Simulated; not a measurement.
# S2CrCu, a composed functional: a self-consistent calculation at fixed positions

Program: an electronic-structure code (development build), plane waves with its own PAW datasets. The cell is strained, with displaced atoms. It was generated, and needn't be a real material.

## Input

Lengths are in Å, energies in eV and positions fractional. Keys for the starting density, mixing and convergence are left out.

```yaml
crystal:
  lattice:
    - [1.596843, 2.961891, -0.150043]
    - [-1.8103, 3.08513, -0.118678]
    - [-1.795645, 0.789995, 6.051844]
  atoms:
    - { symbol: S, position: [0.262487, 0.474551, 0.775889] }
    - { symbol: Cr, position: [0.846753, 0.270647, 0.578485], spin: 3.0 }
    - { symbol: S, position: [0.132059, 0.734638, 0.402035] }
    - { symbol: Cu, position: [0.011404, 0.990536, 0.004226], spin: 1.0 }
kpoints:
  mp_grid: { grid: [6, 6, 3], shift: [0, 0, 0] }
magnetization:
  spin_polarized: true
scf:
  occupations: { method: fermi_dirac }
hamiltonian:
  pseudopotentials: { kind: paw }
  xc:
    exchange: pbe
    correlation: pbe
    exx: [{ coeff: 0.172, omega: 0.972 }, { coeff: 0.076 }]
basis:
  ecutwfc: 420
```

## Result

- Free energy: -11806.3946 eV per cell, -2951.5987 eV per atom (its zero depends on the PAW datasets)
- Energy extrapolated to zero smearing: -11806.3796 eV per cell
- Valence electrons: 45
- k-points at the start of the run: 56
- Spin: collinear
- Total spin moment of the cell: about 2.5 μB

Electrons near each atom are the smooth valence density's integral over a sphere (radii in Å: S 1.32, Cr 1.40, Cu 1.40). The spheres may overlap, only waves up to 11 Å⁻¹ are summed, and the values aren't ionic charges. The spin moments are the program's own, from other spheres that don't overlap.

| Atom | Electrons | Spin moment, μB |
|---|---|---|
| S 1 | 5.77 | -0.05 |
| Cr 2 | 14.13 | 2.18 |
| S 3 | 5.76 | -0.08 |
| Cu 4 | 18.53 | 0.02 |

Long-wave Fourier components of the smooth valence density, as the integral over the cell of the density times exp(-iG·r), in electrons:

| h k l | d, Å | Re | Im |
|---|---|---|---|
| 0 0 1 | 6.061 | 3.44 | 7.39 |
| 0 0 2 | 3.031 | 18.2 | -5.30 |
| 1 1 0 | 3.012 | 23.2 | -1.93 |
| 0 1 1 | 3.002 | 21.8 | 3.52 |
| 0 1 0 | 2.920 | 10.5 | -6.25 |
| 1 0 0 | 2.809 | 20.6 | 2.39 |
| 1 0 -1 | 2.790 | 10.5 | -7.46 |
| 1 1 1 | 2.781 | 8.56 | 5.83 |
| 1 1 -1 | 2.621 | 5.34 | 2.32 |
| 0 1 2 | 2.507 | 5.94 | -3.36 |
| 0 1 -1 | 2.370 | 8.81 | 8.54 |
| 1 0 1 | 2.361 | 5.83 | -4.81 |
| 1 0 -2 | 2.327 | 8.81 | 7.07 |
| 1 1 2 | 2.221 | 10.4 | -8.15 |

This state isn't known to be the ground state. A hybrid can settle in a wrong state on a partly filled d or f shell, so these values are doubtful.
